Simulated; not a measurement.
# P2Ni2Y, r2SCAN +U: a self-consistent calculation at fixed positions

Program: an electronic-structure code (development build), plane waves with its own PAW datasets. The cell is strained, with displaced atoms. It was generated, and needn't be a real material.

## Input

Lengths are in Å, energies in eV and positions fractional. Keys for the starting density, mixing and convergence are left out.

```yaml
crystal:
  lattice:
    - [-0.01464, 3.890282, -0.017532]
    - [3.947749, -0.01464, 0.007063]
    - [1.958014, 1.95902, -4.709973]
  atoms:
    - { symbol: P, position: [0.37501, 0.375805, 0.246647] }
    - { symbol: P, position: [0.62281, 0.6241, 0.760342] }
    - { symbol: Ni, position: [0.733738, 0.250093, 0.50107] }
    - { symbol: Ni, position: [0.252943, 0.75323, 0.493631] }
    - { symbol: "Y", position: [0.99516, 0.988327, 0.007882] }
kpoints:
  mp_grid: { grid: [5, 5, 4], shift: [0.5, 0.5, 0.0] }
magnetization:
  spin_polarized: true
scf:
  occupations: { method: gaussian, width: 0.1224 }
hamiltonian:
  pseudopotentials: { kind: paw }
  xc: r2scan
  hubbard:
    projectors: all-electron-ortho-atomic
    sites: [{ species: Ni, l: d, u: 4.85, j: 0.71 }]
basis:
  ecutwfc: 500
```

## Result

- Free energy: -17070.3164 eV per cell, -3414.0633 eV per atom (its zero depends on the PAW datasets)
- Energy extrapolated to zero smearing: -17070.3134 eV per cell
- Valence electrons: 57
- k-points at the start of the run: 51
- Spin: collinear, with every site's spin moment under 0.01 μB

Electrons near each atom are the smooth valence density's integral over a sphere (radii in Å: P 1.39, Ni 1.38, Y 1.40). The spheres may overlap, only waves up to 11 Å⁻¹ are summed, and the values aren't ionic charges.

| Atom | Electrons |
|---|---|
| P 1 | 4.99 |
| P 2 | 4.93 |
| Ni 3 | 18.17 |
| Ni 4 | 18.17 |
| Y 5 | 8.88 |

Long-wave Fourier components of the smooth valence density, as the integral over the cell of the density times exp(-iG·r), in electrons:

| h k l | d, Å | Re | Im |
|---|---|---|---|
| 0 0 1 | 4.705 | -24.0 | -0.93 |
| 0 1 0 | 3.645 | 3.11 | 0.48 |
| 0 1 1 | 3.636 | 3.12 | 0.24 |
| 1 0 1 | 3.606 | 3.82 | -0.01 |
| 1 0 0 | 3.584 | 1.02 | 0.10 |
| 1 -1 0 | 2.781 | -18.7 | -1.58 |
| 1 1 1 | 2.761 | -18.8 | -1.06 |
| 0 1 -1 | 2.460 | 4.52 | 0.55 |
| 1 0 2 | 2.452 | 4.94 | -0.35 |
| 0 1 2 | 2.451 | 4.36 | -0.18 |
| 1 0 -1 | 2.431 | 7.25 | 0.41 |
| 1 -1 1 | 2.404 | 28.1 | 1.32 |
| 1 1 2 | 2.385 | 28.0 | 1.58 |
| 1 -1 -1 | 2.385 | 28.0 | 0.89 |

This state isn't known to be the ground state.
